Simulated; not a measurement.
# Pb3Ti3O9, PBE +U: a self-consistent calculation at fixed positions

Program: an electronic-structure code (development build), plane waves with its own PAW datasets. The cell is a slab in vacuum. It was generated, and needn't be a real material.

## Input

Lengths are in Å, energies in eV and positions fractional. Keys for the starting density, mixing and convergence are left out.

```yaml
crystal:
  lattice:
    - [3.995104, 0.0, 0.0]
    - [-0.100534, -4.175696, 0.0]
    - [0.0, 0.0, 27.30247312]
  atoms:
    - { symbol: Pb, position: [0.003724, 8.3e-05, 0.31547472] }
    - { symbol: Pb, position: [0.019499, 0.028085, 0.46246137] }
    - { symbol: Pb, position: [0.022325, 0.105812, 0.60608311] }
    - { symbol: Ti, position: [0.471573, 0.576799, 0.38301958], spin: 1.0 }
    - { symbol: Ti, position: [0.486803, 0.576417, 0.53952793], spin: 1.0 }
    - { symbol: Ti, position: [0.454853, 0.587374, 0.68867289], spin: 1.0 }
    - { symbol: O, position: [0.459979, 0.01767, 0.38315515] }
    - { symbol: O, position: [0.480507, 0.083978, 0.53733798] }
    - { symbol: O, position: [0.459794, 0.150291, 0.68833848] }
    - { symbol: O, position: [0.456064, 0.560118, 0.31132711] }
    - { symbol: O, position: [0.459771, 0.597331, 0.45841228] }
    - { symbol: O, position: [0.508532, 0.597332, 0.60828842] }
    - { symbol: O, position: [0.964553, 0.609368, 0.38746274] }
    - { symbol: O, position: [0.964511, 0.613599, 0.53005052] }
    - { symbol: O, position: [0.951307, 0.603825, 0.68180932] }
kpoints:
  mp_grid: { grid: [5, 4, 1], shift: [0.5, 0.5, 0.0] }
magnetization:
  spin_polarized: true
scf:
  occupations: { method: fermi_dirac }
hamiltonian:
  pseudopotentials: { kind: paw }
  xc: pbe
  hubbard:
    projectors: all-electron-ortho-atomic
    sites: [{ species: Ti, l: d, u: 4.93, j: 0.75 }]
efield:
  axis: 3
  dipole_correction: true
  amplitude: 0.037
basis:
  ecutwfc: 420
```

## Result

- Free energy: -48322.8380 eV per cell, -3221.5225 eV per atom (its zero depends on the PAW datasets)
- Energy extrapolated to zero smearing: -48322.8312 eV per cell
- Valence electrons: 132
- k-points at the start of the run: 10
- Spin: collinear, with every site's spin moment under 0.01 μB

Electrons near each atom are the smooth valence density's integral over a sphere (radii in Å: Pb 1.40, Ti 1.40, O 0.95). The spheres may overlap, only waves up to 11 Å⁻¹ are summed, and the values aren't ionic charges.

| Atom | Electrons |
|---|---|
| Pb 1 | 11.74 |
| Pb 2 | 11.76 |
| Pb 3 | 11.73 |
| Ti 4 | 11.61 |
| Ti 5 | 11.38 |
| Ti 6 | 11.15 |
| O 7 | 5.68 |
| O 8 | 5.63 |
| O 9 | 5.62 |
| O 10 | 5.56 |
| O 11 | 5.61 |
| O 12 | 5.65 |
| O 13 | 5.69 |
| O 14 | 5.67 |
| O 15 | 5.63 |

Long-wave Fourier components of the smooth valence density, as its integral over the cell times exp(-iG·r), in electrons:

| h k l | d, Å | Re | Im |
|---|---|---|---|
| 0 0 1 | 27.302 | -92.9 | 0.84 |
| 0 0 2 | 13.651 | 15.4 | 0.40 |
| 0 0 3 | 9.101 | 28.3 | -1.67 |
| 0 0 4 | 6.826 | -15.2 | -1.17 |
| 0 0 5 | 5.460 | -14.0 | 8.23 |
| 0 0 6 | 4.550 | 15.0 | -13.5 |
| 0 1 0 | 4.176 | -8.98 | 15.3 |
| 0 1 1 | 4.128 | 10.0 | -19.1 |
| 0 1 -1 | 4.128 | 1.11 | -2.60 |
| 1 0 0 | 3.994 | -12.2 | -8.97 |
| 0 1 2 | 3.993 | -5.97 | 7.28 |
| 0 1 -2 | 3.993 | 8.07 | -3.21 |
| 1 0 1 | 3.952 | 7.26 | -0.53 |
| 1 0 -1 | 3.952 | 8.44 | 12.2 |

This state isn't known to be the ground state.
